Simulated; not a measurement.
# BGe3Pr2Rh4, PBE: a self-consistent calculation at fixed positions

Program: an electronic-structure code (development build), plane waves with its own PAW datasets. The cell is a crystal's, with a point defect. It was generated, and needn't be a real material.

## Input

Lengths are in Å, energies in eV and positions fractional. Keys for the starting density, mixing and convergence are left out.

```yaml
crystal:
  lattice:
    - [-0.013386, 8.269389, -0.00483]
    - [4.131688, -0.006693, -0.023726]
    - [2.092362, 2.067041, -5.247844]
  atoms:
    - { symbol: B, position: [0.171795, 0.408656, 0.282813] }
    - { symbol: Ge, position: [0.707682, 0.474029, 0.242833] }
    - { symbol: Ge, position: [0.287909, 0.628175, 0.754934] }
    - { symbol: Ge, position: [0.850497, 0.674502, 0.72846] }
    - { symbol: Pr, position: [0.014383, 0.024194, 0.995974] }
    - { symbol: Pr, position: [0.499618, 0.982161, 0.030431] }
    - { symbol: Rh, position: [0.378731, 0.220181, 0.45841] }
    - { symbol: Rh, position: [0.854536, 0.230233, 0.490848] }
    - { symbol: Rh, position: [0.119622, 0.828126, 0.465268] }
    - { symbol: Rh, position: [0.615129, 0.716451, 0.543804] }
kpoints:
  mp_grid: { grid: [3, 5, 4], shift: [0.5, 0.0, 0.0] }
magnetization:
  spin_polarized: false
scf:
  occupations: { method: fermi_dirac }
  lower_state_search: "off"
hamiltonian:
  pseudopotentials: { kind: paw }
  xc: pbe
basis:
  ecutwfc: 420
```

## Result

- Free energy: -52525.3732 eV per cell, -5252.5373 eV per atom (its zero depends on the PAW datasets)
- Energy extrapolated to zero smearing: -52524.9178 eV per cell
- Valence electrons: 139
- k-points at the start of the run: 31
- Spin: not polarised

Electrons near each atom are the smooth valence density's integral over a sphere (radii in Å: B 1.15, Ge 1.40, Pr 1.40, Rh 1.40). The spheres may overlap, only waves up to 11 Å⁻¹ are summed, and the values aren't ionic charges.

| Atom | Electrons |
|---|---|
| B 1 | 2.52 |
| Ge 2 | 13.55 |
| Ge 3 | 13.19 |
| Ge 4 | 13.68 |
| Pr 5 | 10.43 |
| Pr 6 | 10.35 |
| Rh 7 | 16.36 |
| Rh 8 | 16.62 |
| Rh 9 | 16.59 |
| Rh 10 | 16.40 |

Long-wave Fourier components of the smooth valence density, as its integral over the cell times exp(-iG·r), in electrons:

| h k l | d, Å | Re | Im |
|---|---|---|---|
| 1 0 0 | 7.688 | 0.32 | 8.35 |
| 1 0 1 | 5.337 | 5.31 | 2.36 |
| 0 0 1 | 5.234 | -38.8 | 4.42 |
| 0 1 1 | 3.858 | -17.2 | -3.67 |
| 2 0 1 | 3.847 | -2.65 | -6.13 |
| 2 0 0 | 3.844 | -8.80 | 6.71 |
| 0 1 0 | 3.828 | -2.81 | 13.1 |
| 1 0 -1 | 3.734 | -4.87 | -7.35 |
| 1 1 1 | 3.642 | -15.1 | -2.21 |
| 1 -1 0 | 3.638 | 5.06 | -14.5 |
| 1 -1 -1 | 3.283 | 9.86 | 6.07 |
| 1 1 0 | 3.248 | 7.26 | -9.40 |
| 2 -1 0 | 2.927 | -0.85 | 1.13 |
| 2 1 1 | 2.918 | -5.06 | -19.8 |

This state isn't known to be the ground state.
